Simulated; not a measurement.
# O2RuSr, r2SCAN: a self-consistent calculation at fixed positions

Program: an electronic-structure code (development build), plane waves with its own PAW datasets. The cell is a known structure type with other elements put in, then strained and with its atoms displaced. It was generated, and needn't be a real material.

## Input

Lengths are in Å, energies in eV and positions fractional. Keys for the starting density, mixing and convergence are left out.

```yaml
crystal:
  lattice:
    - [1.64451, 2.807345, 0.010791]
    - [-1.676784, 2.825978, 0.001732]
    - [0.025832, -1.865743, 5.540673]
  atoms:
    - { symbol: O, position: [0.225547, 0.211144, 0.675392] }
    - { symbol: O, position: [0.778731, 0.775478, 0.315909] }
    - { symbol: Ru, position: [0.014582, 0.986508, 0.001267] }
    - { symbol: Sr, position: [0.507687, 0.497002, 0.491645] }
kpoints:
  mp_grid: { grid: [6, 6, 3], shift: [0.0, 0.0, 0.0] }
magnetization:
  spin_polarized: false
scf:
  occupations: { method: fermi_dirac }
  lower_state_search: "off"
hamiltonian:
  pseudopotentials: { kind: paw }
  xc: r2scan
basis:
  ecutwfc: 500
```

## Result

- Free energy: -10578.5857 eV per cell, -2644.6464 eV per atom (its zero depends on the PAW datasets)
- Energy extrapolated to zero smearing: -10578.5378 eV per cell
- Valence electrons: 38
- k-points at the start of the run: 56
- Spin: not polarised

Electrons near each atom are the smooth valence density's integral over a sphere (radii in Å: O 0.95, Ru 1.40, Sr 1.40). The spheres may overlap, only waves up to 11 Å⁻¹ are summed, and the values aren't ionic charges.

| Atom | Electrons |
|---|---|
| O 1 | 5.68 |
| O 2 | 5.70 |
| Ru 3 | 14.46 |
| Sr 4 | 8.96 |

Long-wave Fourier components of the smooth valence density, as its integral over the cell times exp(-iG·r), in electrons:

| h k l | d, Å | Re | Im |
|---|---|---|---|
| 0 0 1 | 5.545 | 1.01 | -0.64 |
| 0 1 0 | 2.832 | 6.31 | 0.75 |
| 1 0 0 | 2.809 | 5.99 | -0.64 |
| 1 1 -1 | 2.775 | 5.19 | 0.36 |
| 0 0 2 | 2.772 | 7.85 | 0.00 |
| 0 1 -1 | 2.720 | 4.72 | 0.55 |
| 1 0 -1 | 2.688 | 4.70 | -0.81 |
| 1 1 0 | 2.671 | 4.94 | -0.40 |
| 0 1 1 | 2.362 | 16.6 | 1.22 |
| 1 0 1 | 2.357 | 16.7 | -0.64 |
| 1 1 -2 | 2.327 | 16.8 | -0.53 |
| 0 1 -2 | 2.178 | 8.13 | 0.87 |
| 1 0 -2 | 2.156 | 8.24 | -0.38 |
| 1 1 1 | 2.154 | 8.67 | 0.10 |

This state isn't known to be the ground state.
